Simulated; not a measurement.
# N4Be4Ca2, r2SCAN: a self-consistent calculation at fixed positions

Program: an electronic-structure code (development build), plane waves with its own PAW datasets. The cell is a slab in vacuum. It was generated, and needn't be a real material.

## Input

Lengths are in Å, energies in eV and positions fractional. Keys for the starting density, mixing and convergence are left out.

```yaml
crystal:
  lattice:
    - [5.245387, 0.0, 0.0]
    - [-0.745151, -5.210573, 0.0]
    - [0.0, 0.0, 20.06399973]
  atoms:
    - { symbol: "N", position: [0.553073, 0.427901, 0.50348012] }
    - { symbol: "N", position: [0.21544, 0.790548, 0.57358326] }
    - { symbol: "N", position: [0.085687, 0.942957, 0.44380871] }
    - { symbol: "N", position: [0.910302, 0.094393, 0.57214793] }
    - { symbol: Be, position: [0.053785, 0.926602, 0.51852277] }
    - { symbol: Be, position: [0.67198, 0.338706, 0.56855592] }
    - { symbol: Be, position: [0.565424, 0.421498, 0.42455106] }
    - { symbol: Be, position: [0.437616, 0.553549, 0.57544894] }
    - { symbol: Ca, position: [0.061174, 0.413013, 0.4754687] }
    - { symbol: Ca, position: [0.561792, 0.944644, 0.47260296] }
kpoints:
  mp_grid: { grid: [4, 4, 1], shift: [0.5, 0.5, 0.0] }
magnetization:
  spin_polarized: false
scf:
  occupations: { method: fermi_dirac }
hamiltonian:
  pseudopotentials: { kind: paw }
  xc: r2scan
basis:
  ecutwfc: 500
efield:
  axis: 3
  dipole_correction: true
```

## Result

- Free energy: -5551.0593 eV per cell, -555.1059 eV per atom (its zero depends on the PAW datasets)
- Energy extrapolated to zero smearing: -5550.9503 eV per cell
- Valence electrons: 48
- k-points at the start of the run: 8
- Spin: not polarised

Electrons near each atom are the smooth valence density's integral over a sphere (radii in Å: N 1.02, Be 1.31, Ca 1.40). The spheres may overlap, only waves up to 11 Å⁻¹ are summed, and the values aren't ionic charges.

| Atom | Electrons |
|---|---|
| N 1 | 5.08 |
| N 2 | 4.63 |
| N 3 | 4.73 |
| N 4 | 4.61 |
| Be 5 | 4.29 |
| Be 6 | 2.79 |
| Be 7 | 2.23 |
| Be 8 | 2.36 |
| Ca 9 | 8.49 |
| Ca 10 | 8.47 |

Long-wave Fourier components of the smooth valence density, as its integral over the cell times exp(-iG·r), in electrons:

| h k l | d, Å | Re | Im |
|---|---|---|---|
| 0 0 1 | 20.064 | -45.0 | 0.67 |
| 0 0 2 | 10.032 | 36.9 | -0.61 |
| 0 0 3 | 6.688 | -26.1 | -0.61 |
| 0 1 0 | 5.211 | 4.33 | -0.55 |
| 1 0 0 | 5.193 | 3.11 | -2.23 |
| 0 1 1 | 5.043 | -4.27 | 0.92 |
| 0 1 -1 | 5.043 | -3.27 | 0.51 |
| 1 0 1 | 5.027 | -2.48 | 2.65 |
| 1 0 -1 | 5.027 | -2.79 | 1.28 |
| 0 0 4 | 5.016 | 15.3 | 2.99 |
| 0 1 2 | 4.624 | 2.99 | -1.39 |
| 0 1 -2 | 4.624 | 1.35 | -1.01 |
| 1 0 2 | 4.611 | 1.11 | -2.28 |
| 1 0 -2 | 4.611 | 1.46 | -0.12 |

This state isn't known to be the ground state.
